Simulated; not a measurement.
# Er7N2Pd2, PBE: a self-consistent calculation at fixed positions

Program: an electronic-structure code (development build), plane waves with its own PAW datasets. The cell is disordered. It was generated, and needn't be a real material.

## Input

Lengths are in Å, energies in eV and positions fractional. Keys for the starting density, mixing and convergence are left out.

```yaml
crystal:
  lattice:
    - [5.741036, -0.717533, -0.163876]
    - [0.796684, 6.164688, 0.640942]
    - [-0.884839, 0.892215, 7.180215]
  atoms:
    - { symbol: Er, position: [0.068014, 0.847873, 0.153957] }
    - { symbol: "N", position: [0.609276, 0.813286, 0.860768] }
    - { symbol: Er, position: [0.306109, 0.53292, 0.570173] }
    - { symbol: Er, position: [0.815869, 0.719791, 0.615358] }
    - { symbol: Pd, position: [0.497585, 0.034848, 0.354432] }
    - { symbol: Pd, position: [0.635106, 0.099161, 0.030595] }
    - { symbol: Er, position: [0.751554, 0.212986, 0.65681] }
    - { symbol: Er, position: [0.570181, 0.628809, 0.187906] }
    - { symbol: Er, position: [0.253759, 0.013542, 0.668892] }
    - { symbol: Er, position: [0.110496, 0.338446, 0.193912] }
    - { symbol: "N", position: [0.316824, 0.304917, 0.922275] }
kpoints:
  mp_grid: { grid: [3, 3, 3], shift: [0.0, 0.0, 0.5] }
magnetization:
  spin_polarized: false
scf:
  occupations: { method: gaussian, width: 0.0149 }
  lower_state_search: "off"
hamiltonian:
  pseudopotentials: { kind: paw }
  xc: pbe
basis:
  ecutwfc: 420
```

## Result

- Free energy: -99314.1975 eV per cell, -9028.5634 eV per atom (its zero depends on the PAW datasets)
- Energy extrapolated to zero smearing: -99314.1773 eV per cell
- Valence electrons: 200
- k-points at the start of the run: 14
- Spin: not polarised

Electrons near each atom are the smooth valence density's integral over a sphere (radii in Å: Er 1.40, N 1.02, Pd 1.40). The spheres may overlap, only waves up to 11 Å⁻¹ are summed, and the values aren't ionic charges.

| Atom | Electrons |
|---|---|
| Er 1 | 20.09 |
| N 2 | 4.57 |
| Er 3 | 20.13 |
| Er 4 | 20.16 |
| Pd 5 | 17.37 |
| Pd 6 | 17.32 |
| Er 7 | 20.13 |
| Er 8 | 20.06 |
| Er 9 | 20.13 |
| Er 10 | 20.07 |
| N 11 | 4.48 |

Long-wave Fourier components of the smooth valence density, as its integral over the cell times exp(-iG·r), in electrons:

| h k l | d, Å | Re | Im |
|---|---|---|---|
| 0 0 1 | 7.032 | -14.8 | -8.29 |
| 0 1 0 | 6.111 | 17.7 | 3.02 |
| 1 0 0 | 5.706 | -16.2 | -2.09 |
| 0 1 1 | 5.180 | 15.7 | 2.28 |
| 1 0 -1 | 4.845 | 15.3 | 5.22 |
| 1 1 0 | 4.248 | -10.9 | 10.1 |
| 0 1 -1 | 4.198 | 0.91 | -13.2 |
| 1 0 1 | 4.107 | -6.92 | 6.19 |
| 1 -1 0 | 4.097 | 0.45 | 4.26 |
| 1 -1 -1 | 4.026 | -9.55 | 9.87 |
| 1 1 1 | 3.670 | -1.92 | 9.95 |
| 1 1 -1 | 3.603 | 7.37 | -9.19 |
| 0 0 2 | 3.516 | -21.4 | -78.1 |
| 0 1 2 | 3.367 | 9.65 | 10.2 |

This state isn't known to be the ground state.
